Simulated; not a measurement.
# O8Na4Mn4, PBE +U: a self-consistent calculation at fixed positions

Program: an electronic-structure code (development build), plane waves with its own PAW datasets. The cell matches entry 1527537 of the Crystallography Open Database, at 1.037 times its volume per atom.

## Input

Lengths are in Å, energies in eV and positions fractional. Keys for the starting density, mixing and convergence are left out.

```yaml
crystal:
  lattice:
    - [2.89392126, 0.0, 0.0]
    - [0.0, 6.41541552, 0.0]
    - [0.0, 0.0, 9.6868928]
  atoms:
    - { symbol: O, position: [0.25, 0.172, 0.375] }
    - { symbol: O, position: [0.25, 0.172, 0.875] }
    - { symbol: O, position: [0.75, 0.828, 0.125] }
    - { symbol: O, position: [0.75, 0.828, 0.625] }
    - { symbol: Na, position: [0.25, 0.133, 0.125] }
    - { symbol: Na, position: [0.25, 0.133, 0.625] }
    - { symbol: Na, position: [0.75, 0.867, 0.375] }
    - { symbol: Na, position: [0.75, 0.867, 0.875] }
    - { symbol: O, position: [0.25, 0.582, 0.375] }
    - { symbol: O, position: [0.25, 0.582, 0.875] }
    - { symbol: O, position: [0.75, 0.418, 0.125] }
    - { symbol: O, position: [0.75, 0.418, 0.625] }
    - { symbol: Mn, position: [0.25, 0.6265, 0.125], spin: -1.5 }
    - { symbol: Mn, position: [0.25, 0.6265, 0.625], spin: 1.5 }
    - { symbol: Mn, position: [0.75, 0.3735, 0.375], spin: 1.5 }
    - { symbol: Mn, position: [0.75, 0.3735, 0.875], spin: -1.5 }
kpoints:
  mp_grid: { grid: [6, 3, 2], shift: [0.5, 0.0, 0.0] }
magnetization:
  spin_polarized: true
scf:
  occupations: { method: fermi_dirac, width: 0.0202 }
hamiltonian:
  pseudopotentials: { kind: paw }
  xc: pbe
  hubbard:
    projectors: all-electron-ortho-atomic
    sites: [{ species: Mn, l: d, u_eff: 1.64 }]
basis:
  ecutwfc: 420
```

## Result

- Free energy: -26085.0985 eV per cell, -1630.3187 eV per atom (its zero depends on the PAW datasets)
- Energy extrapolated to zero smearing: -26085.0985 eV per cell
- Valence electrons: 144
- k-points at the start of the run: 12
- Spin: collinear
- Total spin moment of the cell: about 0.0 μB

Electrons near each atom are the smooth valence density's integral over a sphere (radii in Å: O 0.95, Na 1.40, Mn 1.40). The spheres may overlap, only waves up to 11 Å⁻¹ are summed, and the values aren't ionic charges. The spin moments are the program's own, from other spheres that don't overlap.

| Atom | Electrons | Spin moment, μB |
|---|---|---|
| O 1 | 5.69 | 0.02 |
| O 2 | 5.69 | -0.02 |
| O 3 | 5.69 | -0.02 |
| O 4 | 5.69 | 0.02 |
| Na 5 | 8.48 | 0.00 |
| Na 6 | 8.48 | 0.00 |
| Na 7 | 8.48 | 0.00 |
| Na 8 | 8.48 | 0.00 |
| O 9 | 5.69 | 0.00 |
| O 10 | 5.69 | 0.00 |
| O 11 | 5.69 | 0.00 |
| O 12 | 5.69 | 0.00 |
| Mn 13 | 14.85 | -3.24 |
| Mn 14 | 14.85 | 3.24 |
| Mn 15 | 14.85 | 3.24 |
| Mn 16 | 14.85 | -3.24 |

Long-wave Fourier components of the smooth valence density, as its integral over the cell times exp(-iG·r), in electrons:

| h k l | d, Å | Re | Im |
|---|---|---|---|
| 0 1 0 | 6.415 | -24.9 | 0.00 |
| 0 1 2 | 3.865 | 19.5 | 0.00 |
| 0 1 -2 | 3.865 | -19.5 | 0.00 |
| 0 2 0 | 3.208 | -4.45 | 0.00 |
| 0 2 2 | 2.674 | -35.2 | 0.00 |
| 0 2 -2 | 2.674 | 35.2 | 0.00 |
| 1 1 0 | 2.638 | 1.74 | 0.00 |
| 1 -1 0 | 2.638 | -1.74 | 0.00 |
| 1 0 2 | 2.484 | -29.5 | 0.00 |
| 1 0 -2 | 2.484 | 29.5 | 0.00 |
| 0 0 4 | 2.422 | -89.8 | 0.00 |
| 1 1 2 | 2.317 | 2.47 | 0.00 |
| 1 1 -2 | 2.317 | -2.48 | 0.00 |
| 1 -1 2 | 2.317 | 2.48 | 0.00 |

This state isn't known to be the ground state.
